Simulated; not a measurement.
# Cr6Se6, PBE: a self-consistent calculation at fixed positions

Program: an electronic-structure code (development build), plane waves with its own PAW datasets. The cell is a slab in vacuum. It was generated, and needn't be a real material.

## Input

Lengths are in Å, energies in eV and positions fractional. Keys for the starting density, mixing and convergence are left out.

```yaml
crystal:
  lattice:
    - [3.706616, 0.0, 0.0]
    - [-0.075153, -6.066452, 0.0]
    - [0.0, 0.0, 25.75396534]
  atoms:
    - { symbol: Cr, position: [0.593991, 0.002058, 0.41042324] }
    - { symbol: Cr, position: [0.047332, 0.98635, 0.53397747] }
    - { symbol: Cr, position: [0.615905, 0.011106, 0.65964133] }
    - { symbol: Cr, position: [0.582289, 0.498902, 0.41272831] }
    - { symbol: Cr, position: [0.147089, 0.481661, 0.52886528] }
    - { symbol: Cr, position: [0.558188, 0.47296, 0.66995374] }
    - { symbol: Se, position: [0.082502, 0.281888, 0.37254095] }
    - { symbol: Se, position: [0.570052, 0.231373, 0.49436749] }
    - { symbol: Se, position: [0.036385, 0.226874, 0.62098694] }
    - { symbol: Se, position: [0.532233, 0.717816, 0.33004626] }
    - { symbol: Se, position: [0.105661, 0.714101, 0.45429947] }
    - { symbol: Se, position: [0.600035, 0.726266, 0.57180978] }
kpoints:
  mp_grid: { grid: [5, 3, 1], shift: [0.0, 0.5, 0.0] }
magnetization:
  spin_polarized: false
scf:
  occupations: { method: cold, width: 0.0245 }
  lower_state_search: "off"
hamiltonian:
  pseudopotentials: { kind: paw }
  xc: pbe
efield:
  axis: 3
  dipole_correction: true
basis:
  ecutwfc: 420
```

## Result

- Free energy: -53072.3598 eV per cell, -4422.6967 eV per atom (its zero depends on the PAW datasets)
- Energy extrapolated to zero smearing: -53072.3594 eV per cell
- Valence electrons: 180
- k-points at the start of the run: 8
- Spin: not polarised

Electrons near each atom are the smooth valence density's integral over a sphere (radii in Å: Cr 1.40, Se 1.40). The spheres may overlap, only waves up to 11 Å⁻¹ are summed, and the values aren't ionic charges.

| Atom | Electrons |
|---|---|
| Cr 1 | 13.01 |
| Cr 2 | 13.22 |
| Cr 3 | 13.05 |
| Cr 4 | 13.42 |
| Cr 5 | 13.36 |
| Cr 6 | 12.77 |
| Se 7 | 14.98 |
| Se 8 | 15.23 |
| Se 9 | 15.18 |
| Se 10 | 14.77 |
| Se 11 | 15.21 |
| Se 12 | 15.07 |

Long-wave Fourier components of the smooth valence density, as the integral over the cell of the density times exp(-iG·r), in electrons:

| h k l | d, Å | Re | Im |
|---|---|---|---|
| 0 0 1 | 25.754 | -141 | 2.14 |
| 0 0 2 | 12.877 | 54.4 | 0.62 |
| 0 0 3 | 8.585 | 14.9 | -6.63 |
| 0 0 4 | 6.439 | -29.3 | 8.79 |
| 0 1 0 | 6.066 | -7.11 | -3.86 |
| 0 1 1 | 5.905 | 16.3 | 9.29 |
| 0 1 -1 | 5.905 | -7.15 | -2.51 |
| 0 1 2 | 5.488 | -9.59 | -9.08 |
| 0 1 -2 | 5.488 | 9.72 | 8.18 |
| 0 0 5 | 5.151 | 3.74 | -1.90 |
| 0 1 3 | 4.954 | -5.68 | 0.69 |
| 0 1 -3 | 4.954 | 2.86 | -12.5 |
| 0 1 4 | 4.415 | 13.4 | 9.56 |
| 0 1 -4 | 4.415 | -16.2 | 11.9 |

This state isn't known to be the ground state. Spin polarisation was switched off, and a magnetic state may lie much lower.
